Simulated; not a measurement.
# NiSi3P4, PBE: a self-consistent calculation at fixed positions

Program: an electronic-structure code (development build), plane waves with its own PAW datasets. The cell is strained, with displaced atoms. It was generated, and needn't be a real material.

## Input

Lengths are in Å, energies in eV and positions fractional. Keys for the starting density, mixing and convergence are left out.

```yaml
crystal:
  lattice:
    - [0.011461, 5.235142, -0.021789]
    - [5.310446, 0.011461, -0.041579]
    - [2.702655, 2.645155, -5.297966]
  atoms:
    - { symbol: Ni, position: [0.046428, 0.00335, 0.943583] }
    - { symbol: Si, position: [0.483481, 0.492273, 0.989374] }
    - { symbol: P, position: [0.635023, 0.10536, 0.197326] }
    - { symbol: P, position: [0.881862, 0.909219, 0.7376] }
    - { symbol: P, position: [0.07699, 0.616652, 0.263403] }
    - { symbol: P, position: [0.329743, 0.392175, 0.736192] }
    - { symbol: Si, position: [0.236858, 0.743807, 0.521003] }
    - { symbol: Si, position: [0.712552, 0.250494, 0.539348] }
kpoints:
  mp_grid: { grid: [4, 4, 4], shift: [0.0, 0.5, 0.5] }
magnetization:
  spin_polarized: false
scf:
  occupations: { method: fermi_dirac, width: 0.0414 }
  lower_state_search: "off"
hamiltonian:
  pseudopotentials: { kind: paw }
  xc: pbe
basis:
  ecutwfc: 420
```

## Result

- Free energy: -10769.7934 eV per cell, -1346.2242 eV per atom (its zero depends on the PAW datasets)
- Energy extrapolated to zero smearing: -10769.7900 eV per cell
- Valence electrons: 50
- k-points at the start of the run: 32
- Spin: not polarised

Electrons near each atom are the smooth valence density's integral over a sphere (radii in Å: Ni 1.38, Si 1.40, P 1.39). The spheres may overlap, only waves up to 11 Å⁻¹ are summed, and the values aren't ionic charges.

| Atom | Electrons |
|---|---|
| Ni 1 | 18.25 |
| Si 2 | 3.36 |
| P 3 | 4.55 |
| P 4 | 5.03 |
| P 5 | 4.68 |
| P 6 | 5.28 |
| Si 7 | 3.79 |
| Si 8 | 3.62 |

Long-wave Fourier components of the smooth valence density, as its integral over the cell times exp(-iG·r), in electrons:

| h k l | d, Å | Re | Im |
|---|---|---|---|
| 0 0 1 | 5.266 | 13.1 | 6.93 |
| 0 1 1 | 4.772 | 14.8 | 4.28 |
| 0 1 0 | 4.712 | 13.9 | -0.56 |
| 1 0 1 | 4.703 | 14.2 | 1.62 |
| 1 0 0 | 4.672 | 14.2 | -4.62 |
| 1 1 1 | 3.736 | 13.0 | 2.49 |
| 1 -1 0 | 3.720 | 12.7 | -3.07 |
| 1 1 2 | 3.072 | 17.9 | -1.63 |
| 1 -1 -1 | 3.046 | 14.7 | -14.4 |
| 1 -1 1 | 3.031 | 14.9 | 8.22 |
| 1 1 0 | 3.023 | 15.5 | 3.35 |
| 0 1 2 | 2.950 | 8.47 | 7.38 |
| 1 0 2 | 2.927 | 11.3 | 6.27 |
| 0 1 -1 | 2.907 | 11.8 | -5.44 |

This state isn't known to be the ground state.
